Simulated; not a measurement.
# Pb2Pd2, a composed functional: a self-consistent calculation at fixed positions

Program: an electronic-structure code (development build), plane waves with its own PAW datasets. The cell is a known structure type with other elements put in, at an estimated volume. It was generated, and needn't be a real material.

## Input

Lengths are in Å, energies in eV and positions fractional. Keys for the starting density, mixing and convergence are left out.

```yaml
crystal:
  lattice:
    - [4.18915047, 0.0, 0.0]
    - [0.0, 4.18915047, 0.0]
    - [0.0, 0.0, 5.3058316]
  atoms:
    - { symbol: Pb, position: [0.0, 0.5, 0.2336] }
    - { symbol: Pb, position: [0.5, 0.0, 0.7664] }
    - { symbol: Pd, position: [0.0, 0.0, 0.0] }
    - { symbol: Pd, position: [0.5, 0.5, 0.0] }
kpoints:
  mp_grid: { grid: [4, 4, 4], shift: [0.0, 0.0, 0.0] }
magnetization:
  spin_polarized: false
scf:
  occupations: { method: fermi_dirac }
  lower_state_search: "off"
hamiltonian:
  pseudopotentials: { kind: paw }
  xc:
    exchange: { pbe: { weight: 1.0, kappa: 0.965, mu: 0.238 } }
    correlation: lda
basis:
  ecutwfc: 420
```

## Result

- Free energy: -38159.1142 eV per cell, -9539.7785 eV per atom (its zero depends on the PAW datasets)
- Energy extrapolated to zero smearing: -38159.0784 eV per cell
- Valence electrons: 64
- k-points at the start of the run: 18
- Spin: not polarised

Electrons near each atom are the smooth valence density's integral over a sphere (radii in Å: Pb 1.40, Pd 1.40). The spheres may overlap, only waves up to 11 Å⁻¹ are summed, and the values aren't ionic charges.

| Atom | Electrons |
|---|---|
| Pb 1 | 12.54 |
| Pb 2 | 12.54 |
| Pd 3 | 17.91 |
| Pd 4 | 17.91 |

Long-wave Fourier components of the smooth valence density, as the integral over the cell of the density times exp(-iG·r), in electrons:

| h k l | d, Å | Re | Im |
|---|---|---|---|
| 0 0 1 | 5.306 | 33.3 | 0.00 |
| 0 1 1 | 3.288 | 0.00 | 16.3 |
| 0 1 -1 | 3.288 | 0.00 | -16.3 |
| 1 0 1 | 3.288 | 0.00 | -16.3 |
| 1 0 -1 | 3.288 | 0.00 | 16.3 |
| 1 1 0 | 2.962 | 8.41 | 0.00 |
| 1 -1 0 | 2.962 | 8.41 | 0.00 |
| 0 0 2 | 2.653 | 8.20 | 0.00 |
| 1 1 1 | 2.586 | 19.3 | 0.00 |
| 1 1 -1 | 2.586 | 19.3 | 0.00 |
| 1 -1 1 | 2.586 | 19.3 | 0.00 |
| 1 -1 -1 | 2.586 | 19.3 | 0.00 |
| 0 1 2 | 2.241 | 0.00 | 2.12 |
| 0 1 -2 | 2.241 | 0.00 | -2.12 |

This state isn't known to be the ground state.
